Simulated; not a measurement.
# Li8H8Rh2, r2SCAN: a self-consistent calculation at fixed positions

Program: an electronic-structure code (development build), plane waves with its own PAW datasets. The cell is strained, with displaced atoms. It was generated, and needn't be a real material.

## Input

Lengths are in Å, energies in eV and positions fractional. Keys for the starting density, mixing and convergence are left out.

```yaml
crystal:
  lattice:
    - [-6.497342, -0.039244, 4.119154]
    - [3.260797, -3.204465, 2.108499]
    - [3.299018, 3.241664, 2.106924]
  atoms:
    - { symbol: Li, position: [0.295804, 0.463459, 0.923074] }
    - { symbol: Li, position: [0.816059, 0.01791, 0.448981] }
    - { symbol: Li, position: [0.108915, 0.491985, 0.327757] }
    - { symbol: Li, position: [0.609734, 0.007847, 0.825437] }
    - { symbol: Li, position: [0.185561, 0.018092, 0.604257] }
    - { symbol: Li, position: [0.692144, 0.496261, 0.074726] }
    - { symbol: Li, position: [0.40299, 0.949242, 0.21375] }
    - { symbol: Li, position: [0.897464, 0.518604, 0.713842] }
    - { symbol: H, position: [0.452451, 0.275508, 0.782388] }
    - { symbol: H, position: [0.95958, 0.741036, 0.3374] }
    - { symbol: H, position: [0.153832, 0.735742, 0.917721] }
    - { symbol: H, position: [0.629159, 0.264151, 0.410331] }
    - { symbol: H, position: [0.037679, 0.243812, 0.741046] }
    - { symbol: H, position: [0.523954, 0.736548, 0.225059] }
    - { symbol: H, position: [0.32564, 0.68368, 0.587834] }
    - { symbol: H, position: [0.857432, 0.240614, 0.087054] }
    - { symbol: Rh, position: [0.999284, 0.010581, 0.971944] }
    - { symbol: Rh, position: [0.490541, 0.48367, 0.489362] }
kpoints:
  mp_grid: { grid: [3, 4, 4], shift: [0.0, 0.5, 0.0] }
magnetization:
  spin_polarized: false
scf:
  occupations: { method: fermi_dirac }
  lower_state_search: "off"
hamiltonian:
  pseudopotentials: { kind: paw }
  xc: r2scan
basis:
  ecutwfc: 500
```

## Result

- Free energy: -14604.7796 eV per cell, -811.3766 eV per atom (its zero depends on the PAW datasets)
- Energy extrapolated to zero smearing: -14604.7226 eV per cell
- Valence electrons: 66
- k-points at the start of the run: 24
- Spin: not polarised

Electrons near each atom are the smooth valence density's integral over a sphere (radii in Å: Li 1.40, H 0.66, Rh 1.40). The spheres may overlap, only waves up to 11 Å⁻¹ are summed, and the values aren't ionic charges.

| Atom | Electrons |
|---|---|
| Li 1 | 2.88 |
| Li 2 | 2.78 |
| Li 3 | 2.78 |
| Li 4 | 2.65 |
| Li 5 | 2.79 |
| Li 6 | 2.72 |
| Li 7 | 2.89 |
| Li 8 | 2.77 |
| H 9 | 0.70 |
| H 10 | 0.63 |
| H 11 | 0.62 |
| H 12 | 0.63 |
| H 13 | 0.79 |
| H 14 | 0.72 |
| H 15 | 0.63 |
| H 16 | 0.63 |
| Rh 17 | 16.30 |
| Rh 18 | 16.32 |

Long-wave Fourier components of the smooth valence density, as its integral over the cell times exp(-iG·r), in electrons:

| h k l | d, Å | Re | Im |
|---|---|---|---|
| 1 0 0 | 6.978 | 0.48 | -1.17 |
| 0 0 1 | 4.778 | -0.32 | 2.40 |
| 0 1 0 | 4.750 | -0.75 | -2.75 |
| 1 0 -1 | 4.614 | 22.4 | -3.28 |
| 1 -1 0 | 4.560 | 22.6 | 1.30 |
| 1 -1 -1 | 3.881 | -1.09 | -1.22 |
| 0 1 1 | 3.536 | 21.9 | 3.22 |
| 1 1 0 | 3.500 | 22.4 | 1.57 |
| 1 0 1 | 3.498 | 20.8 | 4.93 |
| 2 0 0 | 3.489 | 21.7 | 1.34 |
| 2 0 -1 | 3.311 | -1.00 | -2.10 |
| 2 -1 0 | 3.280 | 1.19 | 0.13 |
| 2 -1 -1 | 3.264 | 19.2 | -1.26 |
| 0 1 -1 | 3.223 | 16.6 | -2.96 |

This state isn't known to be the ground state.
